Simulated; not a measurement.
# Be3Se4, r2SCAN: a self-consistent calculation at fixed positions

Program: an electronic-structure code (development build), plane waves with its own PAW datasets. The cell is a crystal's, with a point defect. It was generated, and needn't be a real material.

## Input

Lengths are in Å, energies in eV and positions fractional. Keys for the starting density, mixing and convergence are left out.

```yaml
crystal:
  lattice:
    - [-2.578362, 0.11724, 2.563114]
    - [2.6556, -5.045378, 2.405872]
    - [2.482312, 5.10657, 2.701543]
  atoms:
    - { symbol: Be, position: [0.035446, 0.016804, 0.975808] }
    - { symbol: Be, position: [0.987054, 0.499466, 0.487975] }
    - { symbol: Be, position: [0.50763, 0.507152, 0.999456] }
    - { symbol: Se, position: [0.961964, 0.103988, 0.365028] }
    - { symbol: Se, position: [0.990234, 0.635497, 0.867581] }
    - { symbol: Se, position: [0.522731, 0.107248, 0.88289] }
    - { symbol: Se, position: [0.504184, 0.615733, 0.354557] }
kpoints:
  mp_grid: { grid: [5, 3, 3], shift: [0.0, 0.0, 0.5] }
magnetization:
  spin_polarized: false
scf:
  occupations: { method: fermi_dirac, width: 0.0297 }
hamiltonian:
  pseudopotentials: { kind: paw }
  xc: r2scan
basis:
  ecutwfc: 500
```

## Result

- Free energy: -22195.7935 eV per cell, -3170.8276 eV per atom (its zero depends on the PAW datasets)
- Energy extrapolated to zero smearing: -22195.7900 eV per cell
- Valence electrons: 70
- k-points at the start of the run: 23
- Spin: not polarised

Electrons near each atom are the smooth valence density's integral over a sphere (radii in Å: Be 1.31, Se 1.40). The spheres may overlap, only waves up to 11 Å⁻¹ are summed, and the values aren't ionic charges.

| Atom | Electrons |
|---|---|
| Be 1 | 2.51 |
| Be 2 | 2.04 |
| Be 3 | 2.16 |
| Se 4 | 14.79 |
| Se 5 | 15.28 |
| Se 6 | 15.23 |
| Se 7 | 15.17 |

Long-wave Fourier components of the smooth valence density, as its integral over the cell times exp(-iG·r), in electrons:

| h k l | d, Å | Re | Im |
|---|---|---|---|
| 0 0 1 | 5.942 | 3.45 | -1.75 |
| 0 1 0 | 5.846 | 1.02 | 2.56 |
| 0 1 -1 | 5.067 | 3.04 | -0.27 |
| 1 0 0 | 3.630 | 0.46 | 5.57 |
| 0 1 1 | 3.622 | 0.80 | 1.06 |
| 1 -1 0 | 3.145 | -0.38 | 1.13 |
| 1 0 1 | 3.143 | -0.94 | 1.26 |
| 0 1 -2 | 3.082 | 3.94 | -4.56 |
| 1 0 -1 | 3.054 | -2.19 | -2.01 |
| 1 -1 1 | 3.046 | 2.62 | -43.1 |
| 0 2 -1 | 3.042 | -0.01 | 0.67 |
| 1 1 0 | 3.026 | 3.27 | 3.61 |
| 0 0 2 | 2.971 | -2.50 | 43.0 |
| 0 2 0 | 2.923 | 6.49 | -42.2 |

This state isn't known to be the ground state.
